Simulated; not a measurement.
# Ca4Tl4, a composed functional: a self-consistent calculation at fixed positions

Program: an electronic-structure code (development build), plane waves with its own PAW datasets. The cell is disordered. It was generated, and needn't be a real material.

## Input

Lengths are in Å, energies in eV and positions fractional. Keys for the starting density, mixing and convergence are left out.

```yaml
crystal:
  lattice:
    - [7.714769, 0.468285, 0.293774]
    - [1.300702, 5.712209, -0.770937]
    - [-0.188068, -0.04318, 5.950005]
  atoms:
    - { symbol: Ca, position: [0.963205, 0.70946, 0.618233] }
    - { symbol: Ca, position: [0.432097, 0.093083, 0.188151] }
    - { symbol: Ca, position: [0.228136, 0.646606, 0.073455] }
    - { symbol: Ca, position: [0.78173, 0.601357, 0.110213] }
    - { symbol: Tl, position: [0.069867, 0.152047, 0.476173] }
    - { symbol: Tl, position: [0.852528, 0.073842, 0.072651] }
    - { symbol: Tl, position: [0.585317, 0.116328, 0.690903] }
    - { symbol: Tl, position: [0.540668, 0.629107, 0.670942] }
kpoints:
  mp_grid: { grid: [3, 3, 3], shift: [0.5, 0.5, 0.5] }
magnetization:
  spin_polarized: false
scf:
  occupations: { method: fermi_dirac }
  lower_state_search: "off"
hamiltonian:
  pseudopotentials: { kind: paw }
  xc: { exchange: { slater: 0.47, pbe: 0.53 }, correlation: pbe }
basis:
  ecutwfc: 420
```

## Result

- Free energy: -52181.2021 eV per cell, -6522.6503 eV per atom (its zero depends on the PAW datasets)
- Energy extrapolated to zero smearing: -52181.0995 eV per cell
- Valence electrons: 92
- k-points at the start of the run: 14
- Spin: not polarised

Electrons near each atom are the smooth valence density's integral over a sphere (radii in Å: Ca 1.40, Tl 1.40). The spheres may overlap, only waves up to 11 Å⁻¹ are summed, and the values aren't ionic charges.

| Atom | Electrons |
|---|---|
| Ca 1 | 8.46 |
| Ca 2 | 8.42 |
| Ca 3 | 8.39 |
| Ca 4 | 8.48 |
| Tl 5 | 11.29 |
| Tl 6 | 11.40 |
| Tl 7 | 11.34 |
| Tl 8 | 11.30 |

Long-wave Fourier components of the smooth valence density, as its integral over the cell times exp(-iG·r), in electrons:

| h k l | d, Å | Re | Im |
|---|---|---|---|
| 1 0 0 | 7.432 | -0.20 | 11.5 |
| 0 0 1 | 5.884 | 0.59 | 2.36 |
| 0 1 0 | 5.618 | 9.65 | 1.69 |
| 1 1 0 | 5.233 | 1.36 | 3.61 |
| 1 0 1 | 4.724 | -8.30 | -5.54 |
| 1 0 -1 | 4.510 | 4.77 | 14.9 |
| 0 1 -1 | 4.412 | 4.31 | 9.56 |
| 1 1 -1 | 4.138 | 9.35 | 7.14 |
| 1 -1 0 | 3.983 | 1.41 | 0.69 |
| 0 1 1 | 3.787 | -7.49 | -0.07 |
| 1 1 1 | 3.716 | 0.27 | 11.6 |
| 2 0 0 | 3.716 | 12.3 | -1.41 |
| 2 1 0 | 3.590 | 5.56 | -2.66 |
| 1 -1 1 | 3.523 | -11.1 | 3.46 |

This state isn't known to be the ground state.
